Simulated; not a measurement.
# Rh2Ga6, PBE: a self-consistent calculation at fixed positions

Program: an electronic-structure code (development build), plane waves with its own PAW datasets. The cell is strained, with displaced atoms. It was generated, and needn't be a real material.

## Input

Lengths are in Å, energies in eV and positions fractional. Keys for the starting density, mixing and convergence are left out.

```yaml
crystal:
  lattice:
    - [3.221187, -0.072545, 0.061395]
    - [1.714123, -4.737355, 0.130507]
    - [-0.161691, 0.18419, -8.749425]
  atoms:
    - { symbol: Rh, position: [0.234285, 0.528213, 0.632401] }
    - { symbol: Rh, position: [0.75851, 0.46426, 0.133399] }
    - { symbol: Ga, position: [0.625231, 0.724267, 0.422733] }
    - { symbol: Ga, position: [0.359316, 0.275665, 0.917968] }
    - { symbol: Ga, position: [0.973777, 0.086529, 0.6401] }
    - { symbol: Ga, position: [0.050355, 0.894873, 0.1422] }
    - { symbol: Ga, position: [0.617124, 0.729967, 0.841059] }
    - { symbol: Ga, position: [0.381385, 0.253797, 0.335519] }
kpoints:
  mp_grid: { grid: [6, 4, 2], shift: [0.0, 0.0, 0.0] }
magnetization:
  spin_polarized: false
scf:
  occupations: { method: fermi_dirac }
  lower_state_search: "off"
hamiltonian:
  pseudopotentials: { kind: paw }
  xc: pbe
basis:
  ecutwfc: 420
```

## Result

- Free energy: -35507.2504 eV per cell, -4438.4063 eV per atom (its zero depends on the PAW datasets)
- Energy extrapolated to zero smearing: -35507.2105 eV per cell
- Valence electrons: 112
- k-points at the start of the run: 28
- Spin: not polarised

Electrons near each atom are the smooth valence density's integral over a sphere (radii in Å: Rh 1.40, Ga 1.40). The spheres may overlap, only waves up to 11 Å⁻¹ are summed, and the values aren't ionic charges.

| Atom | Electrons |
|---|---|
| Rh 1 | 16.38 |
| Rh 2 | 16.40 |
| Ga 3 | 12.06 |
| Ga 4 | 12.07 |
| Ga 5 | 11.97 |
| Ga 6 | 12.02 |
| Ga 7 | 12.09 |
| Ga 8 | 12.05 |

Long-wave Fourier components of the smooth valence density, as the integral over the cell of the density times exp(-iG·r), in electrons:

| h k l | d, Å | Re | Im |
|---|---|---|---|
| 0 0 1 | 8.739 | -0.01 | -0.07 |
| 0 1 0 | 4.695 | -14.5 | 0.32 |
| 0 0 2 | 4.370 | -4.96 | -10.8 |
| 0 1 -1 | 4.208 | 1.65 | -2.76 |
| 0 1 1 | 4.067 | -3.48 | -3.71 |
| 0 1 -2 | 3.266 | -2.35 | -2.48 |
| 0 1 2 | 3.135 | -1.50 | 3.84 |
| 1 1 0 | 3.085 | -2.95 | -1.37 |
| 1 0 0 | 3.004 | -6.43 | -1.95 |
| 1 1 -1 | 2.954 | 5.75 | -4.63 |
| 0 0 3 | 2.913 | -1.00 | 1.45 |
| 1 1 1 | 2.866 | -4.79 | -5.56 |
| 1 0 -1 | 2.859 | -8.32 | 5.19 |
| 1 0 1 | 2.823 | 7.80 | 6.55 |

This state isn't known to be the ground state.
